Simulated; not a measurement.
# Mo4Ho2, PBE: a self-consistent calculation at fixed positions

Program: an electronic-structure code (development build), plane waves with its own PAW datasets. The cell is a known structure type with other elements put in, then strained and with its atoms displaced. It was generated, and needn't be a real material.

## Input

Lengths are in Å, energies in eV and positions fractional. Keys for the starting density, mixing and convergence are left out.

```yaml
crystal:
  lattice:
    - [0.020662, 3.924841, 3.876958]
    - [3.916284, 0.031273, 3.866347]
    - [3.945498, 3.943445, 0.002058]
  atoms:
    - { symbol: Mo, position: [0.653799, 0.564537, 0.645208], spin: 2.0 }
    - { symbol: Mo, position: [0.145868, 0.612426, 0.597985], spin: 2.0 }
    - { symbol: Mo, position: [0.602658, 0.651013, 0.135363], spin: 2.0 }
    - { symbol: Mo, position: [0.642967, 0.127659, 0.611235], spin: 2.0 }
    - { symbol: Ho, position: [0.006647, 0.004632, 0.012121], spin: 4.0 }
    - { symbol: Ho, position: [0.216623, 0.2319, 0.279697], spin: 4.0 }
kpoints:
  mp_grid: { grid: [4, 4, 4], shift: [0.0, 0.0, 0.5] }
magnetization:
  spin_polarized: true
scf:
  occupations: { method: gaussian, width: 0.1292 }
hamiltonian:
  pseudopotentials: { kind: paw }
  xc: pbe
basis:
  ecutwfc: 420
```

## Result

- Free energy: -42460.6792 eV per cell, -7076.7799 eV per atom (its zero depends on the PAW datasets)
- Energy extrapolated to zero smearing: -42460.6408 eV per cell
- Valence electrons: 98
- k-points at the start of the run: 32
- Spin: collinear
- Total spin moment of the cell: about 7.8 μB

Electrons near each atom are the smooth valence density's integral over a sphere (radii in Å: Mo 1.40, Ho 1.40). The spheres may overlap, only waves up to 11 Å⁻¹ are summed, and the values aren't ionic charges. The spin moments are the program's own, from other spheres that don't overlap.

| Atom | Electrons | Spin moment, μB |
|---|---|---|
| Mo 1 | 12.75 | 0.01 |
| Mo 2 | 12.79 | 0.02 |
| Mo 3 | 12.74 | -0.01 |
| Mo 4 | 12.80 | 0.02 |
| Ho 5 | 18.96 | 3.82 |
| Ho 6 | 19.00 | 3.81 |

Long-wave Fourier components of the smooth valence density, as its integral over the cell times exp(-iG·r), in electrons:

| h k l | d, Å | Re | Im |
|---|---|---|---|
| 1 1 1 | 4.527 | -1.25 | -0.10 |
| 0 0 1 | 4.524 | -2.67 | -4.45 |
| 1 0 0 | 4.496 | 5.66 | -2.18 |
| 0 1 0 | 4.480 | 2.10 | -5.15 |
| 0 1 1 | 3.920 | 6.38 | -0.17 |
| 1 0 1 | 3.918 | -4.48 | -1.80 |
| 1 1 0 | 3.871 | 4.26 | -5.99 |
| 1 1 2 | 2.789 | 25.0 | 0.32 |
| 2 1 1 | 2.758 | 24.3 | 2.06 |
| 1 0 -1 | 2.757 | 24.6 | 4.18 |
| 1 -1 0 | 2.754 | 24.0 | 1.54 |
| 1 2 1 | 2.751 | 25.0 | -2.05 |
| 0 1 -1 | 2.749 | 23.8 | 8.46 |
| 2 1 2 | 2.370 | 20.4 | -21.9 |

This state isn't known to be the ground state. An open f shell has many self-consistent states, and a run often ends in a higher one.
